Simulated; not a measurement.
# Re2Ga2B2, PBE: a self-consistent calculation at fixed positions

Program: an electronic-structure code (development build), plane waves with its own PAW datasets. The cell is a known structure type with other elements put in, then strained and with its atoms displaced. It was generated, and needn't be a real material.

## Input

Lengths are in Å, energies in eV and positions fractional. Keys for the starting density, mixing and convergence are left out.

```yaml
crystal:
  lattice:
    - [3.022491, 0.037591, 0.022173]
    - [0.037591, 2.933599, -0.007619]
    - [0.055908, -0.019212, 7.384366]
  atoms:
    - { symbol: Re, position: [0.751347, 0.720641, 0.743067] }
    - { symbol: Re, position: [0.239661, 0.257404, 0.270233] }
    - { symbol: Ga, position: [0.268988, 0.270552, 0.906847] }
    - { symbol: Ga, position: [0.70091, 0.748912, 0.05926] }
    - { symbol: B, position: [0.763892, 0.753386, 0.395723] }
    - { symbol: B, position: [0.317367, 0.149896, 0.594109] }
kpoints:
  mp_grid: { grid: [6, 6, 3], shift: [0.0, 0.5, 0.5] }
magnetization:
  spin_polarized: false
scf:
  occupations: { method: fermi_dirac }
  lower_state_search: "off"
hamiltonian:
  pseudopotentials: { kind: paw }
  xc: pbe
basis:
  ecutwfc: 420
```

## Result

- Free energy: -29609.3563 eV per cell, -4934.8927 eV per atom (its zero depends on the PAW datasets)
- Energy extrapolated to zero smearing: -29609.2915 eV per cell
- Valence electrons: 62
- k-points at the start of the run: 54
- Spin: not polarised

Electrons near each atom are the smooth valence density's integral over a sphere (radii in Å: Re 1.40, Ga 1.40, B 1.15). The spheres may overlap, only waves up to 11 Å⁻¹ are summed, and the values aren't ionic charges.

| Atom | Electrons |
|---|---|
| Re 1 | 14.37 |
| Re 2 | 14.03 |
| Ga 3 | 13.53 |
| Ga 4 | 13.25 |
| B 5 | 2.83 |
| B 6 | 2.83 |

Long-wave Fourier components of the smooth valence density, as its integral over the cell times exp(-iG·r), in electrons:

| h k l | d, Å | Re | Im |
|---|---|---|---|
| 0 0 1 | 7.384 | 14.8 | 2.25 |
| 0 0 2 | 3.692 | -7.11 | 4.23 |
| 1 0 0 | 3.022 | -3.76 | -0.17 |
| 0 1 0 | 2.933 | -2.27 | 0.26 |
| 1 0 1 | 2.811 | -9.22 | 0.70 |
| 1 0 -1 | 2.782 | 2.88 | 1.53 |
| 0 1 -1 | 2.731 | 4.10 | 2.63 |
| 0 1 1 | 2.721 | -7.01 | 0.16 |
| 0 0 3 | 2.461 | 5.78 | 0.31 |
| 1 0 2 | 2.356 | 10.1 | 3.45 |
| 1 0 -2 | 2.321 | -15.2 | 0.88 |
| 0 1 -2 | 2.303 | -11.8 | 3.84 |
| 0 1 2 | 2.290 | 13.8 | 1.22 |
| 1 1 0 | 2.132 | -25.2 | -1.51 |

This state isn't known to be the ground state.
